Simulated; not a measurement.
# K2PtCl6, r2SCANh: a self-consistent calculation at fixed positions

Program: an electronic-structure code (development build), plane waves with its own PAW datasets. The cell is strained, with displaced atoms. It was generated, and needn't be a real material.

## Input

Lengths are in Å, energies in eV and positions fractional. Keys for the starting density, mixing and convergence are left out.

```yaml
crystal:
  lattice:
    - [0.072479, 4.817579, 4.703678]
    - [4.68526, 0.003939, 4.772218]
    - [4.7221, 4.922959, -0.032901]
  atoms:
    - { symbol: K, position: [0.284806, 0.216427, 0.222862] }
    - { symbol: K, position: [0.741977, 0.725073, 0.791493] }
    - { symbol: Pt, position: [0.003228, 0.017781, 0.968468] }
    - { symbol: Cl, position: [0.782564, 0.197232, 0.252965] }
    - { symbol: Cl, position: [0.261372, 0.713996, 0.271498] }
    - { symbol: Cl, position: [0.247843, 0.753942, 0.740392] }
    - { symbol: Cl, position: [0.795465, 0.224394, 0.728194] }
    - { symbol: Cl, position: [0.2792, 0.21203, 0.728568] }
    - { symbol: Cl, position: [0.78241, 0.744289, 0.211183] }
kpoints:
  mp_grid: { grid: [2, 2, 2], shift: [0, 0, 0] }
magnetization:
  spin_polarized: false
scf:
  occupations: { method: fermi_dirac }
hamiltonian:
  pseudopotentials: { kind: paw }
  xc: r2scanh
basis:
  ecutwfc: 500
```

## Result

The hybrid ran on the mesh above. Its free energy and density were then corrected to a 4×3×3 mesh, by adding the change that an r2SCAN run showed between the two meshes.

- Free energy: -22132.7103 eV per cell, -2459.1900 eV per atom (its zero depends on the PAW datasets)
- Valence electrons: 78
- k-points at the start of the run: 8
- Spin: not polarised

Electrons near each atom are the smooth valence density's integral over a sphere (radii in Å: K 1.40, Pt 1.40, Cl 1.28). The spheres may overlap, only waves up to 11 Å⁻¹ are summed, and the values aren't ionic charges.

| Atom | Electrons |
|---|---|
| K 1 | 7.81 |
| K 2 | 7.81 |
| Pt 3 | 17.31 |
| Cl 4 | 6.36 |
| Cl 5 | 6.16 |
| Cl 6 | 6.28 |
| Cl 7 | 6.34 |
| Cl 8 | 6.31 |
| Cl 9 | 6.25 |

Long-wave Fourier components of the smooth valence density, as the integral over the cell of the density times exp(-iG·r), in electrons:

| h k l | d, Å | Re | Im |
|---|---|---|---|
| 0 0 1 | 5.563 | 16.6 | 2.82 |
| 1 1 1 | 5.515 | 14.6 | 0.96 |
| 0 1 0 | 5.507 | 18.2 | -1.04 |
| 1 0 0 | 5.404 | 15.6 | -0.60 |
| 1 0 1 | 4.867 | 11.4 | 5.45 |
| 1 1 0 | 4.753 | 11.3 | -1.86 |
| 0 1 1 | 4.666 | 11.1 | 2.98 |
| 0 1 -1 | 3.437 | 13.8 | -1.29 |
| 1 1 2 | 3.408 | 13.3 | 4.84 |
| 2 1 1 | 3.365 | 14.7 | 1.90 |
| 1 2 1 | 3.343 | 14.7 | -0.27 |
| 1 -1 0 | 3.330 | 14.6 | 0.50 |
| 1 0 -1 | 3.317 | 13.8 | -0.36 |
| 1 0 2 | 2.951 | 7.57 | 4.39 |

This state isn't known to be the ground state.
